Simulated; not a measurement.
# Ru3B2Ce, a composed functional: a self-consistent calculation at fixed positions

Program: an electronic-structure code (development build), plane waves with its own PAW datasets. The cell is strained, with displaced atoms. It was generated, and needn't be a real material.

## Input

Lengths are in Å, energies in eV and positions fractional. Keys for the starting density, mixing and convergence are left out.

```yaml
crystal:
  lattice:
    - [5.43379815, 0.00327027, -0.04923023]
    - [-2.71406694, 4.72985264, 0.03444023]
    - [-0.02664151, 0.00613952, 2.95416749]
  atoms:
    - { symbol: Ru, position: [0.49797265, 0.99629754, 0.50433331] }
    - { symbol: Ru, position: [0.4995261, 0.4991119, 0.49601262] }
    - { symbol: Ru, position: [0.00035978, 0.497004, 0.49493688] }
    - { symbol: B, position: [0.33027321, 0.66814756, 0.00189012] }
    - { symbol: B, position: [0.66883197, 0.33203627, 0.99067302] }
    - { symbol: Ce, position: [0.99383551, 0.99702233, 3.556e-05] }
kpoints:
  mp_grid: { grid: [4, 4, 6], shift: [0.0, 0.0, 0.0] }
magnetization:
  spin_polarized: false
scf:
  occupations: { method: fermi_dirac }
  lower_state_search: "off"
hamiltonian:
  pseudopotentials: { kind: paw }
  xc: { exchange: { rpbe: 0.46, slater: 0.54 }, correlation: lyp }
basis:
  ecutwfc: 420
```

## Result

- Free energy: -24110.3495 eV per cell, -4018.3916 eV per atom (its zero depends on the PAW datasets)
- Energy extrapolated to zero smearing: -24110.2698 eV per cell
- Valence electrons: 66
- k-points at the start of the run: 52
- Spin: not polarised

Electrons near each atom are the smooth valence density's integral over a sphere (radii in Å: Ru 1.40, B 1.15, Ce 1.40). The spheres may overlap, only waves up to 11 Å⁻¹ are summed, and the values aren't ionic charges.

| Atom | Electrons |
|---|---|
| Ru 1 | 15.67 |
| Ru 2 | 15.64 |
| Ru 3 | 15.69 |
| B 4 | 3.33 |
| B 5 | 3.30 |
| Ce 6 | 9.58 |

Long-wave Fourier components of the smooth valence density, as its integral over the cell times exp(-iG·r), in electrons:

| h k l | d, Å | Re | Im |
|---|---|---|---|
| 0 1 0 | 4.731 | -7.13 | 0.14 |
| 1 0 0 | 4.714 | -7.10 | 0.07 |
| 1 -1 0 | 4.709 | -7.25 | 0.53 |
| 0 0 1 | 2.954 | -21.4 | -0.21 |
| 1 1 0 | 2.729 | -2.78 | -0.17 |
| 1 -2 0 | 2.726 | -2.79 | 0.04 |
| 2 -1 0 | 2.717 | -2.80 | 0.46 |
| 1 -1 -1 | 2.522 | 10.1 | 0.02 |
| 1 0 -1 | 2.518 | 10.3 | 0.56 |
| 0 1 1 | 2.510 | 10.2 | 0.72 |
| 0 1 -1 | 2.501 | 10.0 | -0.58 |
| 1 0 1 | 2.488 | 9.94 | -0.04 |
| 1 -1 1 | 2.482 | 9.97 | -0.36 |
| 0 2 0 | 2.366 | 23.9 | 0.81 |

This state isn't known to be the ground state.
